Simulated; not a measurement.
# ZnAgF3, r2SCAN: a self-consistent calculation at fixed positions

Program: an electronic-structure code (development build), plane waves with its own PAW datasets. The cell is a slab in vacuum. It was generated, and needn't be a real material.

## Input

Lengths are in Å, energies in eV and positions fractional. Keys for the starting density, mixing and convergence are left out.

```yaml
crystal:
  lattice:
    - [4.001147, 0.0, 0.0]
    - [0.079394, -5.747454, 0.0]
    - [0.0, 0.0, 18.95708605]
  atoms:
    - { symbol: Zn, position: [0.460977, 0.326521, 0.47243975] }
    - { symbol: Ag, position: [0.988858, 0.89085, 0.44838115] }
    - { symbol: F, position: [0.428389, 0.103504, 0.52867166] }
    - { symbol: F, position: [0.479368, 0.61672, 0.55161885] }
    - { symbol: F, position: [0.978852, 0.309876, 0.46846303] }
kpoints:
  mp_grid: { grid: [5, 3, 1], shift: [0.5, 0.5, 0.0] }
magnetization:
  spin_polarized: false
scf:
  occupations: { method: gaussian, width: 0.1853 }
  lower_state_search: "off"
hamiltonian:
  pseudopotentials: { kind: paw }
  xc: r2scan
efield:
  axis: 3
  dipole_correction: true
  amplitude: -0.153
basis:
  ecutwfc: 500
```

## Result

- Free energy: -13355.0292 eV per cell, -2671.0058 eV per atom (its zero depends on the PAW datasets)
- Energy extrapolated to zero smearing: -13355.0281 eV per cell
- Valence electrons: 52
- k-points at the start of the run: 8
- Spin: not polarised

Electrons near each atom are the smooth valence density's integral over a sphere (radii in Å: Zn 1.40, Ag 1.40, F 0.96). The spheres may overlap, only waves up to 11 Å⁻¹ are summed, and the values aren't ionic charges.

| Atom | Electrons |
|---|---|
| Zn 1 | 12.03 |
| Ag 2 | 17.66 |
| F 3 | 6.77 |
| F 4 | 6.55 |
| F 5 | 6.71 |

Long-wave Fourier components of the smooth valence density, as its integral over the cell times exp(-iG·r), in electrons:

| h k l | d, Å | Re | Im |
|---|---|---|---|
| 0 0 1 | 18.957 | -49.8 | -5.65 |
| 0 0 2 | 9.479 | 43.4 | 10.5 |
| 0 0 3 | 6.319 | -34.0 | -13.9 |
| 0 1 0 | 5.747 | 5.94 | -4.44 |
| 0 1 1 | 5.500 | -5.68 | 1.47 |
| 0 1 -1 | 5.500 | -5.30 | 8.28 |
| 0 1 2 | 4.915 | 4.79 | 0.03 |
| 0 1 -2 | 4.915 | 3.72 | -12.2 |
| 0 0 4 | 4.739 | 23.0 | 15.7 |
| 0 1 3 | 4.252 | -3.61 | 0.14 |
| 0 1 -3 | 4.252 | -1.36 | 15.3 |
| 1 0 0 | 4.001 | 0.08 | -3.92 |
| 1 0 1 | 3.914 | 1.14 | -3.43 |
| 1 0 -1 | 3.914 | -0.52 | 11.1 |

This state isn't known to be the ground state.
